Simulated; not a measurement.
# Th4Pd2, PBE: a self-consistent calculation at fixed positions

Program: an electronic-structure code (development build), plane waves with its own PAW datasets. The cell is a known structure type with other elements put in, at an estimated volume. It was generated, and needn't be a real material.

## Input

Lengths are in Å, energies in eV and positions fractional. Keys for the starting density, mixing and convergence are left out.

```yaml
crystal:
  lattice:
    - [0.0, 0.0, 5.920276]
    - [3.688186, -3.688186, 2.960138]
    - [3.688186, 3.688186, -2.960138]
  atoms:
    - { symbol: Th, position: [0.6588, 0.5, 0.8176] }
    - { symbol: Th, position: [0.1588, 0.1824, 0.5] }
    - { symbol: Th, position: [0.3412, 0.5, 0.1824] }
    - { symbol: Th, position: [0.8412, 0.8176, 0.5] }
    - { symbol: Pd, position: [0.25, 0.0, 0.0] }
    - { symbol: Pd, position: [0.75, 0.0, 0.0] }
kpoints:
  mp_grid: { grid: [4, 4, 4], shift: [0.0, 0.0, 0.0] }
magnetization:
  spin_polarized: false
scf:
  occupations: { method: fermi_dirac }
  lower_state_search: "off"
hamiltonian:
  pseudopotentials: { kind: paw }
  xc: pbe
basis:
  ecutwfc: 420
```

## Result

- Free energy: -66883.5025 eV per cell, -11147.2504 eV per atom (its zero depends on the PAW datasets)
- Energy extrapolated to zero smearing: -66883.3749 eV per cell
- Valence electrons: 84
- k-points at the start of the run: 13
- Spin: not polarised

Electrons near each atom are the smooth valence density's integral over a sphere (radii in Å: Th 1.40, Pd 1.40). The spheres may overlap, only waves up to 11 Å⁻¹ are summed, and the values aren't ionic charges.

| Atom | Electrons |
|---|---|
| Th 1 | 8.59 |
| Th 2 | 8.59 |
| Th 3 | 8.59 |
| Th 4 | 8.59 |
| Pd 5 | 17.36 |
| Pd 6 | 17.36 |

Long-wave Fourier components of the smooth valence density, as its integral over the cell times exp(-iG·r), in electrons:

| h k l | d, Å | Re | Im |
|---|---|---|---|
| 0 0 1 | 5.216 | 21.5 | 0.00 |
| 0 1 0 | 5.216 | 21.5 | 0.00 |
| 0 1 1 | 3.688 | 17.9 | 0.00 |
| 0 1 -1 | 3.688 | 17.9 | 0.00 |
| 2 1 -1 | 2.960 | -8.45 | 0.00 |
| 1 0 1 | 2.882 | -10.5 | 0.00 |
| 1 0 -2 | 2.882 | 10.5 | 0.00 |
| 1 1 1 | 2.882 | 10.5 | 0.00 |
| 1 1 -2 | 2.882 | -10.5 | 0.00 |
| 1 2 0 | 2.882 | -10.5 | 0.00 |
| 1 2 -1 | 2.882 | 10.5 | 0.00 |
| 1 -1 0 | 2.882 | 10.5 | 0.00 |
| 1 -1 -1 | 2.882 | -10.5 | 0.00 |
| 0 0 2 | 2.608 | 22.4 | 0.00 |

This state isn't known to be the ground state.
